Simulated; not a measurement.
# Ba4Mg8, a composed functional: a self-consistent calculation at fixed positions

Program: an electronic-structure code (development build), plane waves with its own PAW datasets. The cell is a slab in vacuum. It was generated, and needn't be a real material.

## Input

Lengths are in Å, energies in eV and positions fractional. Keys for the starting density, mixing and convergence are left out.

```yaml
crystal:
  lattice:
    - [6.509175, 0.0, 0.0]
    - [3.201355, 5.702756, 0.0]
    - [0.0, 0.0, 25.42522612]
  atoms:
    - { symbol: Ba, position: [0.336774, 0.292373, 0.66568636] }
    - { symbol: Ba, position: [0.647558, 0.629804, 0.47009803] }
    - { symbol: Ba, position: [0.340672, 0.329835, 0.41637776] }
    - { symbol: Ba, position: [0.704081, 0.64227, 0.61821869] }
    - { symbol: Mg, position: [0.037091, 0.938378, 0.64527711] }
    - { symbol: Mg, position: [0.955116, 0.000624, 0.45052295] }
    - { symbol: Mg, position: [0.847418, 0.835358, 0.33753125] }
    - { symbol: Mg, position: [0.141178, 0.682139, 0.54281662] }
    - { symbol: Mg, position: [0.279605, 0.833053, 0.34574337] }
    - { symbol: Mg, position: [0.158525, 0.142775, 0.54586128] }
    - { symbol: Mg, position: [0.838587, 0.334406, 0.33431365] }
    - { symbol: Mg, position: [0.696239, 0.144254, 0.54093593] }
kpoints:
  mp_grid: { grid: [3, 3, 1], shift: [0.5, 0.0, 0.0] }
magnetization:
  spin_polarized: false
scf:
  occupations: { method: fermi_dirac }
  lower_state_search: "off"
hamiltonian:
  pseudopotentials: { kind: paw }
  xc: { exchange: { rpbe: 0.38, rpw86: 0.62 }, correlation: vwn5 }
efield:
  axis: 3
  dipole_correction: true
basis:
  ecutwfc: 420
```

## Result

- Free energy: -39756.0243 eV per cell, -3313.0020 eV per atom (its zero depends on the PAW datasets)
- Energy extrapolated to zero smearing: -39755.8142 eV per cell
- Valence electrons: 120
- k-points at the start of the run: 5
- Spin: not polarised

Electrons near each atom are the smooth valence density's integral over a sphere (radii in Å: Ba 1.40, Mg 1.40). The spheres may overlap, only waves up to 11 Å⁻¹ are summed, and the values aren't ionic charges.

| Atom | Electrons |
|---|---|
| Ba 1 | 7.37 |
| Ba 2 | 7.41 |
| Ba 3 | 7.39 |
| Ba 4 | 7.41 |
| Mg 5 | 8.87 |
| Mg 6 | 8.95 |
| Mg 7 | 8.83 |
| Mg 8 | 8.93 |
| Mg 9 | 8.84 |
| Mg 10 | 8.91 |
| Mg 11 | 8.79 |
| Mg 12 | 8.95 |

Long-wave Fourier components of the smooth valence density, as its integral over the cell times exp(-iG·r), in electrons:

| h k l | d, Å | Re | Im |
|---|---|---|---|
| 0 0 1 | 25.425 | -90.4 | -4.07 |
| 0 0 2 | 12.713 | 27.4 | 1.44 |
| 0 0 3 | 8.475 | 18.0 | 7.59 |
| 0 0 4 | 6.356 | -18.8 | -15.3 |
| 0 1 0 | 5.703 | 14.5 | 2.86 |
| 1 0 0 | 5.676 | 19.2 | 0.97 |
| 1 1 0 | 5.630 | 17.2 | 3.89 |
| 0 1 1 | 5.564 | -6.33 | -0.89 |
| 0 1 -1 | 5.564 | -16.4 | -1.47 |
| 1 0 1 | 5.540 | -5.72 | -2.78 |
| 1 0 -1 | 5.540 | -22.2 | 1.93 |
| 1 1 1 | 5.497 | -18.9 | -8.82 |
| 1 1 -1 | 5.497 | -8.63 | 1.08 |
| 0 1 2 | 5.203 | 0.24 | -4.16 |

This state isn't known to be the ground state.
